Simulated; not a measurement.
# NaYbSe2, PBE: a self-consistent calculation at fixed positions

Program: an electronic-structure code (development build), plane waves with its own PAW datasets. The cell is disordered. It was generated, and needn't be a real material.

## Input

Lengths are in Å, energies in eV and positions fractional. Keys for the starting density, mixing and convergence are left out.

```yaml
crystal:
  lattice:
    - [4.334884, 0.266166, -0.46341]
    - [0.393321, 4.890471, 0.421228]
    - [0.584306, 0.441287, 5.048432]
  atoms:
    - { symbol: Na, position: [0.035508, 0.256392, 0.431125] }
    - { symbol: Yb, position: [0.944979, 0.693127, 0.864073] }
    - { symbol: Se, position: [0.387813, 0.1238, 0.929276] }
    - { symbol: Se, position: [0.50613, 0.787437, 0.387785] }
kpoints:
  mp_grid: { grid: [4, 4, 4], shift: [0.0, 0.5, 0.0] }
magnetization:
  spin_polarized: false
scf:
  occupations: { method: fermi_dirac }
  lower_state_search: "off"
hamiltonian:
  pseudopotentials: { kind: paw }
  xc: pbe
basis:
  ecutwfc: 420
```

## Result

- Free energy: -26223.0765 eV per cell, -6555.7691 eV per atom (its zero depends on the PAW datasets)
- Energy extrapolated to zero smearing: -26223.0230 eV per cell
- Valence electrons: 65
- k-points at the start of the run: 32
- Spin: not polarised

Electrons near each atom are the smooth valence density's integral over a sphere (radii in Å: Na 1.40, Yb 1.40, Se 1.40). The spheres may overlap, only waves up to 11 Å⁻¹ are summed, and the values aren't ionic charges.

| Atom | Electrons |
|---|---|
| Na 1 | 8.27 |
| Yb 2 | 21.95 |
| Se 3 | 15.00 |
| Se 4 | 14.96 |

Long-wave Fourier components of the smooth valence density, as its integral over the cell times exp(-iG·r), in electrons:

| h k l | d, Å | Re | Im |
|---|---|---|---|
| 0 0 1 | 5.018 | 8.18 | 9.12 |
| 0 1 0 | 4.803 | 5.52 | 14.8 |
| 1 0 0 | 4.330 | 2.35 | -3.13 |
| 0 1 1 | 3.830 | -2.64 | -2.02 |
| 1 1 0 | 3.447 | -28.3 | -3.74 |
| 1 0 -1 | 3.294 | 7.04 | -15.0 |
| 1 0 1 | 3.263 | 3.95 | 11.2 |
| 0 1 -1 | 3.195 | 5.94 | 3.56 |
| 1 -1 0 | 3.026 | -1.92 | -10.2 |
| 1 1 1 | 3.017 | -32.3 | 12.7 |
| 1 -1 -1 | 2.740 | -25.6 | -32.9 |
| 1 1 -1 | 2.693 | 5.98 | 30.8 |
| 0 0 2 | 2.509 | 9.54 | 36.2 |
| 1 -1 1 | 2.464 | 23.0 | -30.2 |

This state isn't known to be the ground state.
